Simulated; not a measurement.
# MgBr2O2H4, PBE: a self-consistent calculation at fixed positions

Program: an electronic-structure code (development build), plane waves with its own PAW datasets. The cell is a known structure type with other elements put in, then strained and with its atoms displaced. It was generated, and needn't be a real material.

## Input

Lengths are in Å, energies in eV and positions fractional. Keys for the starting density, mixing and convergence are left out.

```yaml
crystal:
  lattice:
    - [4.080652, 4.613067, -0.029606]
    - [3.921128, -4.474861, -0.032495]
    - [0.616898, 0.008918, -3.7966]
  atoms:
    - { symbol: Mg, position: [0.998892, 0.993928, 0.012486], spin: 0.1111 }
    - { symbol: Br, position: [0.229498, 0.225371, 0.437425], spin: 0.1111 }
    - { symbol: Br, position: [0.750178, 0.761739, 0.560038], spin: 0.1111 }
    - { symbol: O, position: [0.231858, 0.761234, 0.982352], spin: 0.1111 }
    - { symbol: O, position: [0.774209, 0.230413, 0.977563], spin: 0.1111 }
    - { symbol: H, position: [0.410717, 0.817061, 0.964153], spin: 0.1111 }
    - { symbol: H, position: [0.216565, 0.584441, 0.008747], spin: 0.1111 }
    - { symbol: H, position: [0.591681, 0.212671, 0.015971], spin: 0.1111 }
    - { symbol: H, position: [0.812173, 0.409961, 0.975555], spin: 0.1111 }
kpoints:
  mp_grid: { grid: [3, 3, 5], shift: [0.0, 0.0, 0.0] }
magnetization:
  spin_polarized: true
scf:
  occupations: { method: fermi_dirac, width: 0.0671 }
hamiltonian:
  pseudopotentials: { kind: paw }
  xc: pbe
basis:
  ecutwfc: 420
total_charge: -1.0
```

## Result

- Free energy: -8688.0107 eV per cell, -965.3345 eV per atom (its zero depends on the PAW datasets)
- Energy extrapolated to zero smearing: -8687.9955 eV per cell
- Valence electrons: 41
- k-points at the start of the run: 23
- Spin: collinear, with every site's spin moment under 0.01 μB

Electrons near each atom are the smooth valence density's integral over a sphere (radii in Å: Mg 1.40, Br 1.40, O 0.95, H 0.66). The spheres may overlap, only waves up to 11 Å⁻¹ are summed, and the values aren't ionic charges.

| Atom | Electrons |
|---|---|
| Mg 1 | 9.14 |
| Br 2 | 6.19 |
| Br 3 | 6.18 |
| O 4 | 5.87 |
| O 5 | 5.84 |
| H 6 | 0.77 |
| H 7 | 0.89 |
| H 8 | 0.77 |
| H 9 | 0.84 |

Long-wave Fourier components of the smooth valence density, as its integral over the cell times exp(-iG·r), in electrons:

| h k l | d, Å | Re | Im |
|---|---|---|---|
| 1 0 0 | 6.059 | 10.2 | 0.07 |
| 0 1 0 | 5.855 | 10.3 | 0.34 |
| 1 -1 0 | 4.542 | 5.14 | 0.45 |
| 1 1 0 | 3.942 | 10.3 | -0.50 |
| 0 0 1 | 3.792 | 12.5 | 0.72 |
| 1 0 1 | 3.417 | 4.77 | -0.70 |
| 0 1 1 | 3.382 | 4.39 | -0.38 |
| 1 0 -1 | 3.043 | 9.66 | 0.53 |
| 2 0 0 | 3.029 | -7.85 | -0.16 |
| 0 1 -1 | 3.015 | 8.85 | 0.76 |
| 1 1 1 | 2.996 | 21.5 | 1.47 |
| 0 2 0 | 2.928 | -7.46 | -0.21 |
| 1 -1 -1 | 2.912 | -7.82 | 1.82 |
| 1 -1 1 | 2.909 | -8.24 | -1.72 |

This state isn't known to be the ground state.
